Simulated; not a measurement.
# H2Rh5Ru, a composed functional: a self-consistent calculation at fixed positions

Program: an electronic-structure code (development build), plane waves with its own PAW datasets. The cell is a crystal's, with a point defect. It was generated, and needn't be a real material.

## Input

Lengths are in Å, energies in eV and positions fractional. Keys for the starting density, mixing and convergence are left out.

```yaml
crystal:
  lattice:
    - [4.601701, -0.005911, 0.004955]
    - [-2.30597, 4.006605, -0.026066]
    - [-2.298163, 1.313354, 4.104663]
  atoms:
    - { symbol: H, position: [0.988757, 0.992985, 0.977915] }
    - { symbol: H, position: [0.498923, 0.530484, 0.469259] }
    - { symbol: Rh, position: [0.851472, 0.71813, 0.770256] }
    - { symbol: Ru, position: [0.251736, 0.36767, 0.77987] }
    - { symbol: Rh, position: [0.637287, 0.110428, 0.743702] }
    - { symbol: Rh, position: [0.117862, 0.226515, 0.250461] }
    - { symbol: Rh, position: [0.721411, 0.590588, 0.252578] }
    - { symbol: Rh, position: [0.405573, 0.869144, 0.269399] }
kpoints:
  mp_grid: { grid: [3, 3, 3], shift: [0, 0, 0] }
magnetization:
  spin_polarized: false
scf:
  occupations: { method: fermi_dirac, width: 0.1061 }
hamiltonian:
  pseudopotentials: { kind: paw }
  xc:
    exchange: pbe
    correlation: pbe
    exx: { coeff: 0.142, omega: 0.335 }
total_charge: 1
basis:
  ecutwfc: 420
```

## Result

The hybrid ran on the mesh above. Its free energy and density were then corrected to a 5×5×5 mesh, by adding the change that a PBE run showed between the two meshes.

- Free energy: -37950.6006 eV per cell, -4743.8251 eV per atom (its zero depends on the PAW datasets)
- Valence electrons: 102
- k-points at the start of the run: 14
- Spin: not polarised

Electrons near each atom are the smooth valence density's integral over a sphere (radii in Å: H 0.66, Rh 1.40, Ru 1.40). The spheres may overlap, only waves up to 11 Å⁻¹ are summed, and the values aren't ionic charges.

| Atom | Electrons |
|---|---|
| H 1 | 0.92 |
| H 2 | 0.94 |
| Rh 3 | 17.07 |
| Ru 4 | 15.77 |
| Rh 5 | 17.04 |
| Rh 6 | 16.91 |
| Rh 7 | 17.04 |
| Rh 8 | 16.97 |

Long-wave Fourier components of the smooth valence density, as its integral over the cell times exp(-iG·r), in electrons:

| h k l | d, Å | Re | Im |
|---|---|---|---|
| 0 0 1 | 4.115 | 1.56 | -1.35 |
| 0 1 0 | 3.821 | -0.75 | -0.49 |
| 1 -1 -1 | 3.792 | 3.28 | 1.62 |
| 1 0 0 | 3.788 | -4.22 | 5.05 |
| 1 -1 0 | 3.365 | 11.1 | 1.99 |
| 1 0 -1 | 3.354 | 14.2 | -2.98 |
| 0 1 1 | 3.341 | 5.53 | -0.82 |
| 0 1 -1 | 2.458 | -6.27 | -0.99 |
| 1 0 1 | 2.435 | -5.42 | 1.60 |
| 1 -1 -2 | 2.433 | -5.48 | -3.65 |
| 1 -2 -1 | 2.311 | -23.8 | 3.86 |
| 1 1 0 | 2.306 | -20.5 | -5.92 |
| 2 -1 -1 | 2.301 | -18.5 | 2.63 |
| 1 -1 1 | 2.107 | 3.49 | -1.39 |

This state isn't known to be the ground state.
